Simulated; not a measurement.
# O4Ag2Cu2, r2SCAN +U: a self-consistent calculation at fixed positions

Program: an electronic-structure code (development build), plane waves with its own PAW datasets. The cell matches entry 1509289 of the Crystallography Open Database, at 1.014 times its volume per atom.

## Input

Lengths are in Å, energies in eV and positions fractional. Keys for the starting density, mixing and convergence are left out.

```yaml
crystal:
  lattice:
    - [6.10335736, 0.0, 0.0]
    - [0.0, 2.82163246, 0.0]
    - [1.82181541, 0.0, -5.61129954]
  atoms:
    - { symbol: O, position: [0.1457, 0.0, 0.301] }
    - { symbol: O, position: [0.6457, 0.5, 0.301] }
    - { symbol: O, position: [0.3543, 0.5, 0.699] }
    - { symbol: O, position: [0.8543, 0.0, 0.699] }
    - { symbol: Ag, position: [0.0, 0.0, 0.0] }
    - { symbol: Ag, position: [0.5, 0.5, 0.0] }
    - { symbol: Cu, position: [0.0, 0.5, 0.5], spin: 1.0 }
    - { symbol: Cu, position: [0.5, 0.0, 0.5], spin: 1.0 }
kpoints:
  mp_grid: { grid: [3, 6, 3], shift: [0.5, 0.5, 0.0] }
magnetization:
  spin_polarized: true
scf:
  occupations: { method: cold, width: 0.0306 }
hamiltonian:
  pseudopotentials: { kind: paw }
  xc: r2scan
  hubbard:
    projectors: all-electron-ortho-atomic
    sites: [{ species: Cu, l: d, u_eff: 6.93 }]
basis:
  ecutwfc: 500
```

## Result

- Free energy: -30734.6362 eV per cell, -3841.8295 eV per atom (its zero depends on the PAW datasets)
- Energy extrapolated to zero smearing: -30734.6359 eV per cell
- Valence electrons: 100
- k-points at the start of the run: 15
- Spin: collinear
- Total spin moment of the cell: about 0.0 μB

Electrons near each atom are the smooth valence density's integral over a sphere (radii in Å: O 0.95, Ag 1.40, Cu 1.40). The spheres may overlap, only waves up to 11 Å⁻¹ are summed, and the values aren't ionic charges. The spin moments are the program's own, from other spheres that don't overlap.

| Atom | Electrons | Spin moment, μB |
|---|---|---|
| O 1 | 5.62 | -0.16 |
| O 2 | 5.62 | -0.16 |
| O 3 | 5.62 | -0.16 |
| O 4 | 5.62 | -0.16 |
| Ag 5 | 17.92 | -0.16 |
| Ag 6 | 17.92 | -0.16 |
| Cu 7 | 19.48 | 0.48 |
| Cu 8 | 19.48 | 0.48 |

Long-wave Fourier components of the smooth valence density, as its integral over the cell times exp(-iG·r), in electrons:

| h k l | d, Å | Re | Im |
|---|---|---|---|
| 0 0 1 | 5.611 | -8.31 | 0.00 |
| 2 0 1 | 2.981 | -18.3 | 0.00 |
| 2 0 0 | 2.902 | 48.5 | 0.00 |
| 0 0 2 | 2.806 | 38.4 | 0.00 |
| 1 1 0 | 2.538 | 4.92 | 0.00 |
| 1 -1 0 | 2.538 | 4.92 | 0.00 |
| 1 1 1 | 2.439 | 32.9 | 0.00 |
| 1 -1 1 | 2.439 | 32.9 | 0.00 |
| 2 0 2 | 2.426 | 58.8 | 0.00 |
| 2 0 -1 | 2.304 | 9.05 | 0.00 |
| 1 1 -1 | 2.203 | 51.1 | 0.00 |
| 1 -1 -1 | 2.203 | 51.1 | 0.00 |
| 1 1 2 | 2.023 | -5.95 | 0.00 |
| 1 -1 2 | 2.023 | -5.95 | 0.00 |

This state isn't known to be the ground state.
